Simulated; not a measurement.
# ClF, B3LYP: a self-consistent calculation at fixed positions

Program: an electronic-structure code (development build), plane waves with its own PAW datasets. The system is an isolated atom, molecule or cluster in a periodic box.

## Input

Lengths are in Å, energies in eV and positions fractional. Keys for the starting density, mixing and convergence are left out.

```yaml
crystal:
  lattice:
    - [9.679415, 0.0, 0.0]
    - [0.0, 9.569002, 0.0]
    - [0.0, 0.0, 8.753539]
  atoms:
    - { symbol: Cl, position: [0.55120229, 0.562583592, 0.469999001], spin: 2.0 }
    - { symbol: F, position: [0.44879771, 0.437416408, 0.530000999] }
kpoints:
  mp_grid: { grid: [1, 1, 1], shift: [0, 0, 0] }
magnetization:
  spin_polarized: true
scf:
  occupations: { method: fermi_dirac }
hamiltonian:
  pseudopotentials: { kind: paw }
  xc: b3lyp
basis:
  ecutwfc: 420
```

## Result

- Free energy: -1893.4637 eV per cell, -946.7319 eV per atom (its zero depends on the PAW datasets)
- Valence electrons: 14
- k-points at the start of the run: 1
- Spin: collinear, with every site's spin moment under 0.01 μB

Electrons near each atom are the smooth valence density's integral over a sphere (radii in Å: Cl 1.28, F 0.96). The spheres may overlap, only waves up to 11 Å⁻¹ are summed, and the values aren't ionic charges.

| Atom | Electrons |
|---|---|
| Cl 1 | 6.38 |
| F 2 | 6.69 |

Long-wave Fourier components of the smooth valence density, as its integral over the cell times exp(-iG·r), in electrons:

| h k l | d, Å | Re | Im |
|---|---|---|---|
| 1 0 0 | 9.679 | -12.6 | -0.16 |
| 0 1 0 | 9.569 | -12.3 | -0.19 |
| 0 0 1 | 8.754 | -12.9 | 0.11 |
| 1 1 0 | 6.805 | 9.60 | 0.44 |
| 1 -1 0 | 6.805 | 12.6 | -0.06 |
| 1 0 1 | 6.492 | 12.4 | 0.11 |
| 1 0 -1 | 6.492 | 11.0 | 0.39 |
| 0 1 1 | 6.459 | 12.2 | 0.17 |
| 0 1 -1 | 6.459 | 10.5 | 0.43 |
| 1 1 1 | 5.372 | -10.3 | -0.52 |
| 1 1 -1 | 5.372 | -7.43 | -0.70 |
| 1 -1 1 | 5.372 | -11.5 | 0.28 |
| 1 -1 -1 | 5.372 | -11.8 | -0.13 |
| 2 0 0 | 4.840 | 9.23 | 0.70 |

This state isn't known to be the ground state.
